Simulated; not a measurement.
# N4P2Li2, a composed functional: a self-consistent calculation at fixed positions

Program: an electronic-structure code (development build), plane waves with its own PAW datasets. The cell is disordered. It was generated, and needn't be a real material.

## Input

Lengths are in Å, energies in eV and positions fractional. Keys for the starting density, mixing and convergence are left out.

```yaml
crystal:
  lattice:
    - [4.78298, -0.455489, -0.085474]
    - [-0.107489, 4.960443, 0.289045]
    - [0.229135, 0.029039, 3.582699]
  atoms:
    - { symbol: "N", position: [0.285853, 0.879937, 0.929522] }
    - { symbol: "N", position: [0.580596, 0.075723, 0.142418] }
    - { symbol: "N", position: [0.184253, 0.782186, 0.463272] }
    - { symbol: "N", position: [0.932187, 0.899956, 0.134342] }
    - { symbol: P, position: [0.56279, 0.632337, 0.164394] }
    - { symbol: P, position: [0.011126, 0.500863, 0.071441] }
    - { symbol: Li, position: [0.379254, 0.315574, 0.701008] }
    - { symbol: Li, position: [0.860433, 0.143216, 0.615981] }
kpoints:
  mp_grid: { grid: [4, 4, 5], shift: [0.5, 0.5, 0.5] }
magnetization:
  spin_polarized: false
scf:
  occupations: { method: fermi_dirac }
  lower_state_search: "off"
hamiltonian:
  pseudopotentials: { kind: paw }
  xc: { exchange: pbe, correlation: vwn5 }
basis:
  ecutwfc: 420
```

## Result

- Free energy: -3506.0813 eV per cell, -438.2602 eV per atom (its zero depends on the PAW datasets)
- Energy extrapolated to zero smearing: -3506.0223 eV per cell
- Valence electrons: 36
- k-points at the start of the run: 40
- Spin: not polarised

Electrons near each atom are the smooth valence density's integral over a sphere (radii in Å: N 1.02, P 1.39, Li 1.40). The spheres may overlap, only waves up to 11 Å⁻¹ are summed, and the values aren't ionic charges.

| Atom | Electrons |
|---|---|
| N 1 | 4.67 |
| N 2 | 4.58 |
| N 3 | 4.58 |
| N 4 | 4.69 |
| P 5 | 4.67 |
| P 6 | 4.63 |
| Li 7 | 2.98 |
| Li 8 | 3.00 |

Long-wave Fourier components of the smooth valence density, as the integral over the cell of the density times exp(-iG·r), in electrons:

| h k l | d, Å | Re | Im |
|---|---|---|---|
| 0 1 0 | 4.923 | 6.09 | 6.02 |
| 1 0 0 | 4.766 | 0.84 | -2.85 |
| 1 -1 0 | 3.651 | -5.07 | -2.49 |
| 0 0 1 | 3.578 | 5.74 | -4.71 |
| 1 1 0 | 3.235 | 4.92 | 3.79 |
| 0 1 1 | 2.997 | 5.92 | -0.38 |
| 1 0 1 | 2.937 | 2.21 | 1.03 |
| 0 1 -1 | 2.802 | -0.95 | 2.81 |
| 1 0 -1 | 2.791 | -4.99 | 1.90 |
| 1 -1 -1 | 2.570 | -0.29 | -1.35 |
| 1 -1 1 | 2.541 | -0.46 | -0.33 |
| 1 1 1 | 2.504 | -0.80 | 0.34 |
| 0 2 0 | 2.462 | -0.17 | 2.57 |
| 2 0 0 | 2.383 | 0.35 | 1.55 |

This state isn't known to be the ground state.
